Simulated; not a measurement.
# BrBi2O4Yb, PBE: a self-consistent calculation at fixed positions

Program: an electronic-structure code (development build), plane waves with its own PAW datasets. The cell is strained, with displaced atoms. It was generated, and needn't be a real material.

## Input

Lengths are in Å, energies in eV and positions fractional. Keys for the starting density, mixing and convergence are left out.

```yaml
crystal:
  lattice:
    - [3.790014, 0.013912, -0.015834]
    - [0.013912, 3.923356, 0.021122]
    - [-0.03756, 0.050104, 8.938611]
  atoms:
    - { symbol: Br, position: [0.0062, 0.002565, 0.516125] }
    - { symbol: Bi, position: [0.436885, 0.492061, 0.694282] }
    - { symbol: Bi, position: [0.494538, 0.43876, 0.246391] }
    - { symbol: O, position: [0.453547, 0.017725, 0.858482] }
    - { symbol: O, position: [0.025551, 0.507596, 0.848504] }
    - { symbol: O, position: [0.502738, 0.036451, 0.145983] }
    - { symbol: O, position: [0.034977, 0.544927, 0.125739] }
    - { symbol: Yb, position: [0.051357, 0.020292, 0.018058] }
kpoints:
  mp_grid: { grid: [5, 5, 2], shift: [0.0, 0.5, 0.5] }
magnetization:
  spin_polarized: false
scf:
  occupations: { method: fermi_dirac }
  lower_state_search: "off"
hamiltonian:
  pseudopotentials: { kind: paw }
  xc: pbe
basis:
  ecutwfc: 420
```

## Result

- Free energy: -43641.7013 eV per cell, -5455.2127 eV per atom (its zero depends on the PAW datasets)
- Energy extrapolated to zero smearing: -43641.5754 eV per cell
- Valence electrons: 85
- k-points at the start of the run: 25
- Spin: not polarised

Electrons near each atom are the smooth valence density's integral over a sphere (radii in Å: Br 1.40, Bi 1.40, O 0.95, Yb 1.40). The spheres may overlap, only waves up to 11 Å⁻¹ are summed, and the values aren't ionic charges.

| Atom | Electrons |
|---|---|
| Br 1 | 6.12 |
| Bi 2 | 12.70 |
| Bi 3 | 13.26 |
| O 4 | 5.61 |
| O 5 | 5.62 |
| O 6 | 5.94 |
| O 7 | 5.79 |
| Yb 8 | 22.46 |

Long-wave Fourier components of the smooth valence density, as its integral over the cell times exp(-iG·r), in electrons:

| h k l | d, Å | Re | Im |
|---|---|---|---|
| 0 0 1 | 8.938 | 26.6 | -2.12 |
| 0 0 2 | 4.469 | 0.57 | -12.8 |
| 0 1 0 | 3.923 | 3.85 | -6.64 |
| 1 0 0 | 3.790 | 3.09 | -13.3 |
| 0 1 1 | 3.607 | 14.0 | -4.47 |
| 0 1 -1 | 3.578 | 19.8 | 0.29 |
| 1 0 -1 | 3.500 | 12.8 | -6.81 |
| 1 0 1 | 3.479 | 19.5 | -5.88 |
| 0 0 3 | 2.979 | 3.22 | -2.16 |
| 0 1 2 | 2.965 | 30.7 | 2.58 |
| 0 1 -2 | 2.932 | 31.0 | 0.05 |
| 1 0 -2 | 2.902 | 33.0 | -2.91 |
| 1 0 2 | 2.878 | 28.7 | -1.44 |
| 1 1 0 | 2.736 | 13.0 | 2.21 |

This state isn't known to be the ground state.
